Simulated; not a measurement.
# Ni2F8Mo, PBEsol: a self-consistent calculation at fixed positions

Program: an electronic-structure code (development build), plane waves with its own PAW datasets. The cell is a known structure type with other elements put in, at an estimated volume. It was generated, and needn't be a real material.

## Input

Lengths are in Å, energies in eV and positions fractional. Keys for the starting density, mixing and convergence are left out.

```yaml
crystal:
  lattice:
    - [0.0, 3.83614615, 0.0]
    - [10.27917629, -1.91807308, 0.0]
    - [0.0, 0.0, -4.37659743]
  atoms:
    - { symbol: Ni, position: [0.1866, 0.3732, 0.0246] }
    - { symbol: Ni, position: [0.8134, 0.6268, 0.0246] }
    - { symbol: F, position: [0.189, 0.378, 0.4823] }
    - { symbol: F, position: [0.811, 0.622, 0.4823] }
    - { symbol: F, position: [0.0961, 0.1922, 0.9064] }
    - { symbol: F, position: [0.9039, 0.8078, 0.9064] }
    - { symbol: Mo, position: [0.0, 0.0, 0.0284] }
    - { symbol: F, position: [0.7018, 0.4036, 0.8885] }
    - { symbol: F, position: [0.2982, 0.5964, 0.8885] }
    - { symbol: F, position: [0.0, 0.0, 0.4446] }
    - { symbol: F, position: [0.5, 0.0, 0.0704] }
kpoints:
  mp_grid: { grid: [5, 2, 4], shift: [0.0, 0.0, 0.5] }
magnetization:
  spin_polarized: false
scf:
  occupations: { method: fermi_dirac }
  lower_state_search: "off"
hamiltonian:
  pseudopotentials: { kind: paw }
  xc: pbesol
basis:
  ecutwfc: 420
```

## Result

- Free energy: -22904.2825 eV per cell, -2082.2075 eV per atom (its zero depends on the PAW datasets)
- Energy extrapolated to zero smearing: -22904.0471 eV per cell
- Valence electrons: 106
- k-points at the start of the run: 12
- Spin: not polarised

Electrons near each atom are the smooth valence density's integral over a sphere (radii in Å: Ni 1.38, F 0.96, Mo 1.40). The spheres may overlap, only waves up to 11 Å⁻¹ are summed, and the values aren't ionic charges.

| Atom | Electrons |
|---|---|
| Ni 1 | 17.34 |
| Ni 2 | 17.34 |
| F 3 | 6.58 |
| F 4 | 6.58 |
| F 5 | 6.67 |
| F 6 | 6.67 |
| Mo 7 | 13.15 |
| F 8 | 6.61 |
| F 9 | 6.61 |
| F 10 | 6.74 |
| F 11 | 6.80 |

Long-wave Fourier components of the smooth valence density, as its integral over the cell times exp(-iG·r), in electrons:

| h k l | d, Å | Re | Im |
|---|---|---|---|
| 0 1 0 | 10.279 | -14.1 | 0.00 |
| 0 2 0 | 5.140 | 18.2 | 0.00 |
| 0 0 1 | 4.377 | 47.0 | 2.31 |
| 0 1 1 | 4.027 | -6.60 | -6.25 |
| 0 1 -1 | 4.027 | -6.60 | 6.25 |
| 1 -1 0 | 3.771 | 31.3 | 0.00 |
| 1 0 0 | 3.771 | 31.3 | 0.00 |
| 0 3 0 | 3.426 | 41.0 | 0.00 |
| 1 -2 0 | 3.347 | -21.9 | 0.00 |
| 1 1 0 | 3.347 | -21.9 | 0.00 |
| 0 2 1 | 3.332 | 2.92 | -8.04 |
| 0 2 -1 | 3.332 | 2.92 | 8.04 |
| 1 0 1 | 2.857 | 8.31 | -0.12 |
| 1 0 -1 | 2.857 | 8.31 | 0.12 |

This state isn't known to be the ground state.
